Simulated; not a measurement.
# SnHfPd, PBEsol: a self-consistent calculation at fixed positions

Program: an electronic-structure code (development build), plane waves with its own PAW datasets. The cell is strained, with displaced atoms. It was generated, and needn't be a real material.

## Input

Lengths are in Å, energies in eV and positions fractional. Keys for the starting density, mixing and convergence are left out.

```yaml
crystal:
  lattice:
    - [-0.067825, 3.249061, 3.113632]
    - [3.031326, -0.018952, 3.064759]
    - [2.932616, 3.101478, 0.079758]
  atoms:
    - { symbol: Sn, position: [0.491318, 0.485241, 0.520086] }
    - { symbol: Hf, position: [0.970929, 0.993448, 0.011004] }
    - { symbol: Pd, position: [0.244109, 0.264762, 0.276029] }
kpoints:
  mp_grid: { grid: [5, 5, 5], shift: [0.5, 0.5, 0.0] }
magnetization:
  spin_polarized: false
scf:
  occupations: { method: gaussian, width: 0.1666 }
  lower_state_search: "off"
hamiltonian:
  pseudopotentials: { kind: paw }
  xc: pbesol
basis:
  ecutwfc: 420
```

## Result

- Free energy: -28456.2712 eV per cell, -9485.4237 eV per atom (its zero depends on the PAW datasets)
- Energy extrapolated to zero smearing: -28456.2708 eV per cell
- Valence electrons: 58
- k-points at the start of the run: 63
- Spin: not polarised

Electrons near each atom are the smooth valence density's integral over a sphere (radii in Å: Sn 1.40, Hf 1.40, Pd 1.40). The spheres may overlap, only waves up to 11 Å⁻¹ are summed, and the values aren't ionic charges.

| Atom | Electrons |
|---|---|
| Sn 1 | 12.61 |
| Hf 2 | 24.09 |
| Pd 3 | 17.83 |

Long-wave Fourier components of the smooth valence density, as the integral over the cell of the density times exp(-iG·r), in electrons:

| h k l | d, Å | Re | Im |
|---|---|---|---|
| 1 0 0 | 3.655 | 10.1 | -10.3 |
| 0 1 0 | 3.583 | 8.65 | -13.2 |
| 1 1 1 | 3.553 | 12.5 | 15.6 |
| 0 0 1 | 3.433 | 7.64 | -12.8 |
| 1 0 1 | 3.179 | 14.4 | 2.98 |
| 1 1 0 | 3.047 | 13.5 | 5.76 |
| 0 1 1 | 3.013 | 14.3 | 2.21 |
| 1 -1 0 | 2.248 | 28.2 | 2.83 |
| 2 1 1 | 2.247 | 27.5 | 3.45 |
| 0 1 -1 | 2.155 | 26.8 | 3.28 |
| 1 2 1 | 2.155 | 26.3 | 0.72 |
| 1 1 2 | 2.130 | 26.0 | -2.48 |
| 1 0 -1 | 2.130 | 25.9 | 5.86 |
| 2 0 1 | 1.951 | 6.93 | 10.5 |

This state isn't known to be the ground state.
